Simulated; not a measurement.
# AlO2Cu, r2SCANh: a self-consistent calculation at fixed positions

Program: an electronic-structure code (development build), plane waves with its own PAW datasets. The cell matches entry 1537362 of the Crystallography Open Database, at 0.989 times its volume per atom.

## Input

Lengths are in Å, energies in eV and positions fractional. Keys for the starting density, mixing and convergence are left out.

```yaml
crystal:
  lattice:
    - [5.87323118, 0.0, 0.0]
    - [5.18093501, 2.7663656, 0.0]
    - [5.18093501, 1.29655364, 2.44370646]
  atoms:
    - { symbol: Al, position: [0.5, 0.5, 0.5] }
    - { symbol: O, position: [0.12, 0.12, 0.12] }
    - { symbol: O, position: [0.88, 0.88, 0.88] }
    - { symbol: Cu, position: [0.0, 0.0, 0.0] }
kpoints:
  mp_grid: { grid: [3, 3, 3], shift: [0, 0, 0] }
magnetization:
  spin_polarized: false
scf:
  occupations: { method: methfessel_paxton, width: 0.0276 }
hamiltonian:
  pseudopotentials: { kind: paw }
  xc: r2scanh
basis:
  ecutwfc: 500
```

## Result

The hybrid ran on the mesh above. Its free energy and density were then corrected to a 7×7×7 mesh, by adding the change that an r2SCAN run showed between the two meshes.

- Free energy: -8310.5757 eV per cell, -2077.6439 eV per atom (its zero depends on the PAW datasets)
- Valence electrons: 34
- k-points at the start of the run: 6
- Spin: not polarised

Electrons near each atom are the smooth valence density's integral over a sphere (radii in Å: Al 1.40, O 0.95, Cu 1.40). The spheres may overlap, only waves up to 11 Å⁻¹ are summed, and the values aren't ionic charges.

| Atom | Electrons |
|---|---|
| Al 1 | 4.92 |
| O 2 | 5.96 |
| O 3 | 5.96 |
| Cu 4 | 18.44 |

Long-wave Fourier components of the smooth valence density, as its integral over the cell times exp(-iG·r), in electrons:

| h k l | d, Å | Re | Im |
|---|---|---|---|
| 1 1 1 | 5.638 | 8.42 | 0.00 |
| 2 2 2 | 2.819 | 13.0 | 0.00 |
| 1 0 0 | 2.444 | 18.7 | 0.00 |
| 0 0 1 | 2.444 | 18.7 | 0.00 |
| 0 1 0 | 2.444 | 18.7 | 0.00 |
| 0 1 1 | 2.371 | 13.4 | 0.00 |
| 1 1 0 | 2.371 | 13.4 | 0.00 |
| 1 0 1 | 2.371 | 13.4 | 0.00 |
| 2 1 1 | 2.132 | 5.32 | 0.00 |
| 1 1 2 | 2.132 | 5.32 | 0.00 |
| 1 2 1 | 2.132 | 5.32 | 0.00 |
| 1 2 2 | 1.995 | 6.53 | 0.00 |
| 2 1 2 | 1.995 | 6.53 | 0.00 |
| 2 2 1 | 1.995 | 6.53 | 0.00 |

This state isn't known to be the ground state.
